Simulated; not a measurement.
# PdSbMn, a composed functional: a self-consistent calculation at fixed positions

Program: an electronic-structure code (development build), plane waves with its own PAW datasets. The cell matches entry 1539298 of the Crystallography Open Database, at 1.005 times its volume per atom.

## Input

Lengths are in Å, energies in eV and positions fractional. Keys for the starting density, mixing and convergence are left out.

```yaml
crystal:
  lattice:
    - [0.0, 3.12040522, 3.12040522]
    - [3.12040522, 0.0, 3.12040522]
    - [3.12040522, 3.12040522, 0.0]
  atoms:
    - { symbol: Pd, position: [0.5, 0.5, 0.5], spin: 1.0 }
    - { symbol: Sb, position: [0.0, 0.0, 0.0] }
    - { symbol: Mn, position: [0.25, 0.25, 0.25], spin: 4.5 }
kpoints:
  mp_grid: { grid: [3, 3, 3], shift: [0, 0, 0] }
magnetization:
  spin_polarized: true
scf:
  occupations: { method: gaussian, width: 0.0134 }
hamiltonian:
  pseudopotentials: { kind: paw }
  xc: { preset: r2scan0, exx: 0.322 }
basis:
  ecutwfc: 500
```

## Result

The hybrid ran on the mesh above. Its free energy and density were then corrected to a 5×5×5 mesh, by adding the change that an r2SCAN run showed between the two meshes.

- Free energy: -17386.5661 eV per cell, -5795.5220 eV per atom (its zero depends on the PAW datasets)
- Valence electrons: 48
- Spin: collinear
- Total spin moment of the cell: about 4.0 μB

Electrons near each atom are the smooth valence density's integral over a sphere (radii in Å: Pd 1.40, Sb 1.40, Mn 1.40). The spheres may overlap, only waves up to 11 Å⁻¹ are summed, and the values aren't ionic charges. The spin moments are the program's own, from other spheres that don't overlap.

| Atom | Electrons | Spin moment, μB |
|---|---|---|
| Pd 1 | 17.33 | -0.07 |
| Sb 2 | 13.20 | -0.29 |
| Mn 3 | 14.22 | 4.30 |

Long-wave Fourier components of the smooth valence density, as its integral over the cell times exp(-iG·r), in electrons:

| h k l | d, Å | Re | Im |
|---|---|---|---|
| 0 0 1 | 3.603 | -3.11 | -11.3 |
| 0 1 0 | 3.603 | -3.11 | -11.3 |
| 1 0 0 | 3.603 | -3.11 | -11.3 |
| 1 1 1 | 3.603 | -3.11 | 11.3 |
| 0 1 1 | 3.120 | 10.7 | 0.00 |
| 1 0 1 | 3.120 | 10.7 | 0.00 |
| 1 1 0 | 3.120 | 10.7 | 0.00 |
| 0 1 -1 | 2.207 | 23.4 | 0.00 |
| 1 0 -1 | 2.207 | 23.4 | 0.00 |
| 1 1 2 | 2.207 | 23.4 | 0.00 |
| 1 2 1 | 2.207 | 23.4 | 0.00 |
| 1 -1 0 | 2.207 | 23.4 | 0.00 |
| 2 1 1 | 2.207 | 23.3 | 0.00 |
| 0 1 2 | 1.882 | -1.37 | 7.03 |

This state isn't known to be the ground state.
